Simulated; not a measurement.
# Ba2Zr2S4, a composed functional: a self-consistent calculation at fixed positions

Program: an electronic-structure code (development build), plane waves with its own PAW datasets. The cell is a known structure type with other elements put in, then strained and with its atoms displaced. It was generated, and needn't be a real material.

## Input

Lengths are in Å, energies in eV and positions fractional. Keys for the starting density, mixing and convergence are left out.

```yaml
crystal:
  lattice:
    - [4.345953, -0.015333, 0.113254]
    - [-0.017254, 4.759906, -0.001583]
    - [0.251009, -0.003118, 9.138867]
  atoms:
    - { symbol: Ba, position: [0.259847, 0.781399, 0.343687] }
    - { symbol: Ba, position: [0.781357, 0.246638, 0.679242] }
    - { symbol: Zr, position: [0.803449, 0.248351, 0.090133] }
    - { symbol: Zr, position: [0.246979, 0.754104, 0.903493] }
    - { symbol: S, position: [0.756599, 0.719413, 0.0362] }
    - { symbol: S, position: [0.244696, 0.211872, 0.948674] }
    - { symbol: S, position: [0.758442, 0.190154, 0.365469] }
    - { symbol: S, position: [0.219504, 0.71936, 0.66249] }
kpoints:
  mp_grid: { grid: [4, 4, 2], shift: [0.0, 0.5, 0.5] }
magnetization:
  spin_polarized: false
scf:
  occupations: { method: fermi_dirac }
  lower_state_search: "off"
hamiltonian:
  pseudopotentials: { kind: paw }
  xc: { exchange: rpbe, correlation: pbe }
basis:
  ecutwfc: 420
```

## Result

- Free energy: -23931.5001 eV per cell, -2991.4375 eV per atom (its zero depends on the PAW datasets)
- Energy extrapolated to zero smearing: -23931.4243 eV per cell
- Valence electrons: 68
- k-points at the start of the run: 16
- Spin: not polarised

Electrons near each atom are the smooth valence density's integral over a sphere (radii in Å: Ba 1.40, Zr 1.40, S 1.32). The spheres may overlap, only waves up to 11 Å⁻¹ are summed, and the values aren't ionic charges.

| Atom | Electrons |
|---|---|
| Ba 1 | 7.45 |
| Ba 2 | 7.46 |
| Zr 3 | 10.45 |
| Zr 4 | 10.70 |
| S 5 | 5.76 |
| S 6 | 5.89 |
| S 7 | 5.46 |
| S 8 | 5.62 |

Long-wave Fourier components of the smooth valence density, as its integral over the cell times exp(-iG·r), in electrons:

| h k l | d, Å | Re | Im |
|---|---|---|---|
| 0 0 1 | 9.129 | 13.7 | 2.06 |
| 0 1 0 | 4.760 | 2.69 | 0.13 |
| 0 0 2 | 4.565 | 5.32 | 2.35 |
| 1 0 0 | 4.341 | 5.03 | -0.53 |
| 0 1 -1 | 4.221 | 2.77 | 1.80 |
| 0 1 1 | 4.220 | -4.49 | -2.26 |
| 1 0 1 | 4.004 | 9.54 | 0.37 |
| 1 0 -1 | 3.842 | -5.77 | -0.43 |
| 0 1 -2 | 3.295 | 10.0 | -3.41 |
| 0 1 2 | 3.294 | -10.2 | 3.04 |
| 1 0 2 | 3.233 | 16.2 | -2.26 |
| 1 -1 0 | 3.219 | -20.2 | 2.18 |
| 1 1 0 | 3.196 | 19.8 | -2.90 |
| 1 -1 1 | 3.075 | 3.15 | -1.39 |

This state isn't known to be the ground state.
